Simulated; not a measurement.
# NCe, revPBE: a self-consistent calculation at fixed positions

Program: an electronic-structure code (development build), plane waves with its own PAW datasets. The cell is a known structure type with other elements put in, at an estimated volume. It was generated, and needn't be a real material.

## Input

Lengths are in Å, energies in eV and positions fractional. Keys for the starting density, mixing and convergence are left out.

```yaml
crystal:
  lattice:
    - [0.0, 2.585747, 2.585747]
    - [2.585747, 0.0, 2.585747]
    - [2.585747, 2.585747, 0.0]
  atoms:
    - { symbol: "N", position: [0.5, 0.5, 0.5] }
    - { symbol: Ce, position: [0.0, 0.0, 0.0] }
kpoints:
  mp_grid: { grid: [6, 6, 6], shift: [0.0, 0.0, 0.0] }
magnetization:
  spin_polarized: false
scf:
  occupations: { method: cold, width: 0.0277 }
  lower_state_search: "off"
hamiltonian:
  pseudopotentials: { kind: paw }
  xc: revpbe
basis:
  ecutwfc: 420
```

## Result

- Free energy: -6970.4770 eV per cell, -3485.2385 eV per atom (its zero depends on the PAW datasets)
- Energy extrapolated to zero smearing: -6970.4768 eV per cell
- Valence electrons: 17
- k-points at the start of the run: 16
- Spin: not polarised

Electrons near each atom are the smooth valence density's integral over a sphere (radii in Å: N 1.02, Ce 1.40). The spheres may overlap, only waves up to 11 Å⁻¹ are summed, and the values aren't ionic charges.

| Atom | Electrons |
|---|---|
| N 1 | 4.73 |
| Ce 2 | 9.36 |

Long-wave Fourier components of the smooth valence density, as its integral over the cell times exp(-iG·r), in electrons:

| h k l | d, Å | Re | Im |
|---|---|---|---|
| 0 1 0 | 2.986 | 1.06 | 0.00 |
| 1 0 0 | 2.986 | 1.06 | 0.00 |
| 1 1 1 | 2.986 | 1.06 | 0.00 |
| 0 0 1 | 2.986 | 1.06 | 0.00 |
| 0 1 1 | 2.586 | 6.40 | 0.00 |
| 1 0 1 | 2.586 | 6.40 | 0.00 |
| 1 1 0 | 2.586 | 6.40 | 0.00 |
| 1 1 2 | 1.828 | 2.54 | 0.00 |
| 1 2 1 | 1.828 | 2.54 | 0.00 |
| 1 -1 0 | 1.828 | 2.54 | 0.00 |
| 2 1 1 | 1.828 | 2.54 | 0.00 |
| 0 1 -1 | 1.828 | 2.54 | 0.00 |
| 1 0 -1 | 1.828 | 2.54 | 0.00 |
| 0 1 2 | 1.559 | -1.10 | 0.00 |

This state isn't known to be the ground state.
